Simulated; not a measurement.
# O8Ta, r2SCAN: a self-consistent calculation at fixed positions

Program: an electronic-structure code (development build), plane waves with its own PAW datasets. The system is an isolated atom, molecule or cluster in a periodic box.

## Input

Lengths are in Å, energies in eV and positions fractional. Keys for the starting density, mixing and convergence are left out.

```yaml
crystal:
  lattice:
    - [14.399634, 0.0, 0.0]
    - [0.0, 14.077612, 0.0]
    - [0.0, 0.0, 14.365933]
  atoms:
    - { symbol: O, position: [0.628783087, 0.435159127, 0.436611941] }
    - { symbol: O, position: [0.549675831, 0.384286642, 0.59526578] }
    - { symbol: O, position: [0.540373603, 0.616085911, 0.552864856] }
    - { symbol: O, position: [0.58736386, 0.499524695, 0.372087752] }
    - { symbol: O, position: [0.461801593, 0.417463079, 0.627912248] }
    - { symbol: O, position: [0.454307446, 0.620291604, 0.514076625] }
    - { symbol: O, position: [0.371216913, 0.470565229, 0.424028864] }
    - { symbol: Ta, position: [0.497696507, 0.475013895, 0.490095345] }
    - { symbol: O, position: [0.410666099, 0.379708396, 0.418356971] }
kpoints:
  mp_grid: { grid: [1, 1, 1], shift: [0.0, 0.0, 0.0] }
magnetization:
  spin_polarized: false
scf:
  occupations: { method: fermi_dirac }
  lower_state_search: "off"
hamiltonian:
  pseudopotentials: { kind: paw }
  xc: r2scan
total_charge: 1
basis:
  ecutwfc: 500
```

## Result

- Free energy: -14466.8962 eV per cell, -1607.4329 eV per atom (its zero depends on the PAW datasets)
- Energy extrapolated to zero smearing: -14466.6575 eV per cell
- Valence electrons: 60
- k-points at the start of the run: 1
- Spin: not polarised

Electrons near each atom are the smooth valence density's integral over a sphere (radii in Å: O 0.95, Ta 1.40). The spheres may overlap, only waves up to 11 Å⁻¹ are summed, and the values aren't ionic charges.

| Atom | Electrons |
|---|---|
| O 1 | 5.55 |
| O 2 | 5.55 |
| O 3 | 5.61 |
| O 4 | 5.54 |
| O 5 | 5.53 |
| O 6 | 5.63 |
| O 7 | 5.62 |
| Ta 8 | 11.24 |
| O 9 | 5.60 |

Long-wave Fourier components of the smooth valence density, as its integral over the cell times exp(-iG·r), in electrons:

| h k l | d, Å | Re | Im |
|---|---|---|---|
| 1 0 0 | 14.400 | -52.6 | -0.01 |
| 0 0 1 | 14.366 | -52.0 | -2.87 |
| 0 1 0 | 14.078 | -51.1 | -8.22 |
| 1 0 1 | 10.170 | 45.6 | 0.95 |
| 1 0 -1 | 10.170 | 45.6 | -0.23 |
| 1 1 0 | 10.066 | 44.0 | 6.05 |
| 1 -1 0 | 10.066 | 45.2 | -6.79 |
| 0 1 1 | 10.055 | 43.4 | 9.71 |
| 0 1 -1 | 10.055 | 45.0 | 2.12 |
| 1 1 1 | 8.244 | -38.6 | -5.39 |
| 1 1 -1 | 8.244 | -38.0 | -3.47 |
| 1 -1 1 | 8.244 | -39.6 | 2.03 |
| 1 -1 -1 | 8.244 | -38.2 | 6.72 |
| 2 0 0 | 7.200 | 34.3 | 0.00 |

This state isn't known to be the ground state.
